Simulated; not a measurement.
# LuPdFe2C2I2, PBE: a self-consistent calculation at fixed positions

Program: an electronic-structure code (development build), plane waves with its own PAW datasets. The cell is a stack of two films. It was generated, and needn't be a real material.

## Input

Lengths are in Å, energies in eV and positions fractional. Keys for the starting density, mixing and convergence are left out.

```yaml
crystal:
  lattice:
    - [3.521424, -0.017478, -0.020458]
    - [-0.918197, 3.364934, -0.024859]
    - [-0.079887, -0.12203, 13.863145]
  atoms:
    - { symbol: Lu, position: [0.353584, 0.313444, 0.056297] }
    - { symbol: Pd, position: [0.864694, 0.828448, 0.19502] }
    - { symbol: Fe, position: [0.013228, 0.504311, 0.700348] }
    - { symbol: Fe, position: [0.70018, 0.980955, 0.899134] }
    - { symbol: C, position: [0.204385, 0.07992, 0.772635] }
    - { symbol: C, position: [0.425782, 0.354847, 0.820298] }
    - { symbol: I, position: [0.940921, 0.473033, 0.330916] }
    - { symbol: I, position: [0.639224, 0.857557, 0.559223] }
kpoints:
  mp_grid: { grid: [5, 5, 2], shift: [0.5, 0.0, 0.5] }
magnetization:
  spin_polarized: false
scf:
  occupations: { method: fermi_dirac }
  lower_state_search: "off"
hamiltonian:
  pseudopotentials: { kind: paw }
  xc: pbe
basis:
  ecutwfc: 420
```

## Result

- Free energy: -46187.4210 eV per cell, -5773.4276 eV per atom (its zero depends on the PAW datasets)
- Energy extrapolated to zero smearing: -46187.2354 eV per cell
- Valence electrons: 117
- k-points at the start of the run: 25
- Spin: not polarised

Electrons near each atom are the smooth valence density's integral over a sphere (radii in Å: Lu 1.40, Pd 1.40, Fe 1.40, C 1.06, I 1.40). The spheres may overlap, only waves up to 11 Å⁻¹ are summed, and the values aren't ionic charges.

| Atom | Electrons |
|---|---|
| Lu 1 | 22.78 |
| Pd 2 | 17.44 |
| Fe 3 | 15.40 |
| Fe 4 | 15.28 |
| C 5 | 4.29 |
| C 6 | 4.24 |
| I 7 | 15.23 |
| I 8 | 15.04 |

Long-wave Fourier components of the smooth valence density, as its integral over the cell times exp(-iG·r), in electrons:

| h k l | d, Å | Re | Im |
|---|---|---|---|
| 0 0 1 | 13.861 | 15.5 | -1.82 |
| 0 0 2 | 6.930 | -5.49 | -13.4 |
| 0 0 3 | 4.620 | 7.04 | 3.18 |
| 0 0 4 | 3.465 | -3.25 | -12.4 |
| 1 0 0 | 3.392 | 7.24 | 14.5 |
| 0 1 0 | 3.360 | -4.42 | -0.29 |
| 1 0 -1 | 3.307 | -15.3 | -3.72 |
| 1 0 1 | 3.283 | -11.5 | -18.6 |
| 0 1 -1 | 3.279 | 5.55 | -24.0 |
| 0 1 1 | 3.252 | 8.92 | -13.5 |
| 1 0 -2 | 3.066 | -22.9 | -9.26 |
| 0 1 -2 | 3.045 | 8.53 | -15.9 |
| 1 0 2 | 3.028 | -44.0 | -3.66 |
| 0 1 2 | 3.002 | 15.9 | -5.96 |

This state isn't known to be the ground state.
